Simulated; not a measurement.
# PdLu, LDA: a self-consistent calculation at fixed positions

Program: an electronic-structure code (development build), plane waves with its own PAW datasets. The cell matches entry 1523057 of the Crystallography Open Database, at 0.971 times its volume per atom.

## Input

Lengths are in Å, energies in eV and positions fractional. Keys for the starting density, mixing and convergence are left out.

```yaml
crystal:
  lattice:
    - [3.388233, 0.0, 0.0]
    - [0.0, 3.388233, 0.0]
    - [0.0, 0.0, 3.388233]
  atoms:
    - { symbol: Pd, position: [0.5, 0.5, 0.5] }
    - { symbol: Lu, position: [0.0, 0.0, 0.0] }
kpoints:
  mp_grid: { grid: [5, 5, 5], shift: [0.0, 0.0, 0.0] }
magnetization:
  spin_polarized: false
scf:
  occupations: { method: fermi_dirac }
  lower_state_search: "off"
hamiltonian:
  pseudopotentials: { kind: paw }
  xc: lda
basis:
  ecutwfc: 420
```

## Result

- Free energy: -21339.3453 eV per cell, -10669.6726 eV per atom (its zero depends on the PAW datasets)
- Energy extrapolated to zero smearing: -21339.3209 eV per cell
- Valence electrons: 43
- k-points at the start of the run: 10
- Spin: not polarised

Electrons near each atom are the smooth valence density's integral over a sphere (radii in Å: Pd 1.40, Lu 1.40). The spheres may overlap, only waves up to 11 Å⁻¹ are summed, and the values aren't ionic charges.

| Atom | Electrons |
|---|---|
| Pd 1 | 17.36 |
| Lu 2 | 23.00 |

Long-wave Fourier components of the smooth valence density, as its integral over the cell times exp(-iG·r), in electrons:

| h k l | d, Å | Re | Im |
|---|---|---|---|
| 0 0 1 | 3.388 | 5.60 | 0.00 |
| 0 1 0 | 3.388 | 5.60 | 0.00 |
| 1 0 0 | 3.388 | 5.60 | 0.00 |
| 0 1 1 | 2.396 | 24.1 | 0.00 |
| 0 1 -1 | 2.396 | 24.1 | 0.00 |
| 1 0 1 | 2.396 | 24.1 | 0.00 |
| 1 0 -1 | 2.396 | 24.1 | 0.00 |
| 1 1 0 | 2.396 | 24.1 | 0.00 |
| 1 -1 0 | 2.396 | 24.1 | 0.00 |
| 1 1 1 | 1.956 | 5.25 | 0.00 |
| 1 1 -1 | 1.956 | 5.25 | 0.00 |
| 1 -1 1 | 1.956 | 5.25 | 0.00 |
| 1 -1 -1 | 1.956 | 5.25 | 0.00 |
| 0 0 2 | 1.694 | 15.8 | 0.00 |

This state isn't known to be the ground state.
